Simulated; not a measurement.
# B2PrPt2, r2SCAN: a self-consistent calculation at fixed positions

Program: an electronic-structure code (development build), plane waves with its own PAW datasets. The cell is a known structure type with other elements put in, at an estimated volume. It was generated, and needn't be a real material.

## Input

Lengths are in Å, energies in eV and positions fractional. Keys for the starting density, mixing and convergence are left out.

```yaml
crystal:
  lattice:
    - [0.0, 4.003692, 0.0]
    - [4.003692, 0.0, 0.0]
    - [2.001846, 2.001846, -4.614813]
  atoms:
    - { symbol: B, position: [0.375, 0.375, 0.25] }
    - { symbol: B, position: [0.625, 0.625, 0.75] }
    - { symbol: Pr, position: [0.0, 0.0, 0.0] }
    - { symbol: Pt, position: [0.75, 0.25, 0.5] }
    - { symbol: Pt, position: [0.25, 0.75, 0.5] }
kpoints:
  mp_grid: { grid: [5, 5, 4], shift: [0.5, 0.5, 0.0] }
magnetization:
  spin_polarized: false
scf:
  occupations: { method: fermi_dirac }
  lower_state_search: standard
hamiltonian:
  pseudopotentials: { kind: paw }
  xc: r2scan
basis:
  ecutwfc: 500
```

## Result

- Free energy: -32336.6417 eV per cell, -6467.3283 eV per atom (its zero depends on the PAW datasets)
- Energy extrapolated to zero smearing: -32336.4954 eV per cell
- Valence electrons: 55
- k-points at the start of the run: 33
- Spin: not polarised

Electrons near each atom are the smooth valence density's integral over a sphere (radii in Å: B 1.15, Pr 1.40, Pt 1.40). The spheres may overlap, only waves up to 11 Å⁻¹ are summed, and the values aren't ionic charges.

| Atom | Electrons |
|---|---|
| B 1 | 2.65 |
| B 2 | 2.65 |
| Pr 3 | 10.46 |
| Pt 4 | 17.26 |
| Pt 5 | 17.26 |

Long-wave Fourier components of the smooth valence density, as its integral over the cell times exp(-iG·r), in electrons:

| h k l | d, Å | Re | Im |
|---|---|---|---|
| 0 0 1 | 4.615 | -19.9 | 0.00 |
| 0 1 0 | 3.673 | 4.68 | 0.00 |
| 0 1 1 | 3.673 | 4.68 | 0.00 |
| 1 0 0 | 3.673 | 4.68 | 0.00 |
| 1 0 1 | 3.673 | 4.68 | 0.00 |
| 1 1 1 | 2.831 | -13.1 | 0.00 |
| 1 -1 0 | 2.831 | -13.1 | 0.00 |
| 0 1 2 | 2.439 | 5.05 | 0.00 |
| 0 1 -1 | 2.439 | 5.05 | 0.00 |
| 1 0 2 | 2.439 | 5.05 | 0.00 |
| 1 0 -1 | 2.439 | 5.05 | 0.00 |
| 1 1 0 | 2.413 | 20.8 | 0.00 |
| 1 1 2 | 2.413 | 20.8 | 0.00 |
| 1 -1 1 | 2.413 | 20.8 | 0.00 |

This state isn't known to be the ground state.
